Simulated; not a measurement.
# Sn4Si2Sc10, r2SCAN: a self-consistent calculation at fixed positions

Program: an electronic-structure code (development build), plane waves with its own PAW datasets. The cell is a known structure type with other elements put in, then strained and with its atoms displaced. It was generated, and needn't be a real material.

## Input

Lengths are in Å, energies in eV and positions fractional. Keys for the starting density, mixing and convergence are left out.

```yaml
crystal:
  lattice:
    - [-0.00176, -0.007389, 5.40492]
    - [5.534842, -5.531794, 2.708215]
    - [5.524893, 5.520084, -2.711815]
  atoms:
    - { symbol: Sn, position: [0.673631, 0.520685, 0.818337] }
    - { symbol: Sn, position: [0.196917, 0.170625, 0.50469] }
    - { symbol: Sn, position: [0.37556, 0.497502, 0.170055] }
    - { symbol: Sn, position: [0.775605, 0.876041, 0.475479] }
    - { symbol: Si, position: [0.2672, 0.972052, 0.977302] }
    - { symbol: Si, position: [0.745743, 0.044167, 0.021938] }
    - { symbol: Sc, position: [0.782739, 0.503277, 0.53457] }
    - { symbol: Sc, position: [0.267309, 0.521962, 0.502028] }
    - { symbol: Sc, position: [0.244747, 0.86137, 0.304911] }
    - { symbol: Sc, position: [0.032827, 0.730711, 0.843824] }
    - { symbol: Sc, position: [0.75792, 0.176768, 0.712969] }
    - { symbol: Sc, position: [0.950815, 0.296507, 0.133988] }
    - { symbol: Sc, position: [0.296597, 0.307005, 0.879331] }
    - { symbol: Sc, position: [0.467089, 0.862273, 0.716448] }
    - { symbol: Sc, position: [0.668366, 0.710326, 0.120932] }
    - { symbol: Sc, position: [0.594687, 0.12924, 0.317533] }
kpoints:
  mp_grid: { grid: [4, 3, 3], shift: [0.5, 0.0, 0.5] }
magnetization:
  spin_polarized: false
scf:
  occupations: { method: fermi_dirac }
  lower_state_search: "off"
hamiltonian:
  pseudopotentials: { kind: paw }
  xc: r2scan
basis:
  ecutwfc: 500
```

## Result

- Free energy: -46846.0877 eV per cell, -2927.8805 eV per atom (its zero depends on the PAW datasets)
- Energy extrapolated to zero smearing: -46845.8262 eV per cell
- Valence electrons: 174
- k-points at the start of the run: 18
- Spin: not polarised

Electrons near each atom are the smooth valence density's integral over a sphere (radii in Å: Sn 1.40, Si 1.40, Sc 1.40). The spheres may overlap, only waves up to 11 Å⁻¹ are summed, and the values aren't ionic charges.

| Atom | Electrons |
|---|---|
| Sn 1 | 12.71 |
| Sn 2 | 12.54 |
| Sn 3 | 12.54 |
| Sn 4 | 12.69 |
| Si 5 | 3.41 |
| Si 6 | 3.38 |
| Sc 7 | 9.75 |
| Sc 8 | 9.64 |
| Sc 9 | 9.55 |
| Sc 10 | 9.57 |
| Sc 11 | 9.57 |
| Sc 12 | 9.51 |
| Sc 13 | 9.58 |
| Sc 14 | 9.65 |
| Sc 15 | 9.60 |
| Sc 16 | 9.78 |

Long-wave Fourier components of the smooth valence density, as its integral over the cell times exp(-iG·r), in electrons:

| h k l | d, Å | Re | Im |
|---|---|---|---|
| 0 1 0 | 7.823 | -9.39 | 0.17 |
| 0 0 1 | 7.807 | -12.2 | 2.97 |
| 0 1 1 | 5.530 | -14.5 | -3.40 |
| 0 1 -1 | 5.522 | -13.3 | 5.83 |
| 1 1 -1 | 4.860 | 2.03 | 0.54 |
| 1 0 -1 | 4.857 | 8.31 | -3.14 |
| 1 1 0 | 4.855 | -4.44 | -3.52 |
| 1 0 0 | 4.849 | -12.2 | 5.63 |
| 0 2 0 | 3.912 | -0.97 | 1.70 |
| 0 0 2 | 3.903 | -1.73 | 1.71 |
| 1 2 -1 | 3.652 | 12.1 | -4.70 |
| 1 2 0 | 3.651 | -9.02 | 3.93 |
| 1 1 -2 | 3.650 | -4.33 | 5.93 |
| 1 0 -2 | 3.650 | 8.12 | -6.26 |

This state isn't known to be the ground state.
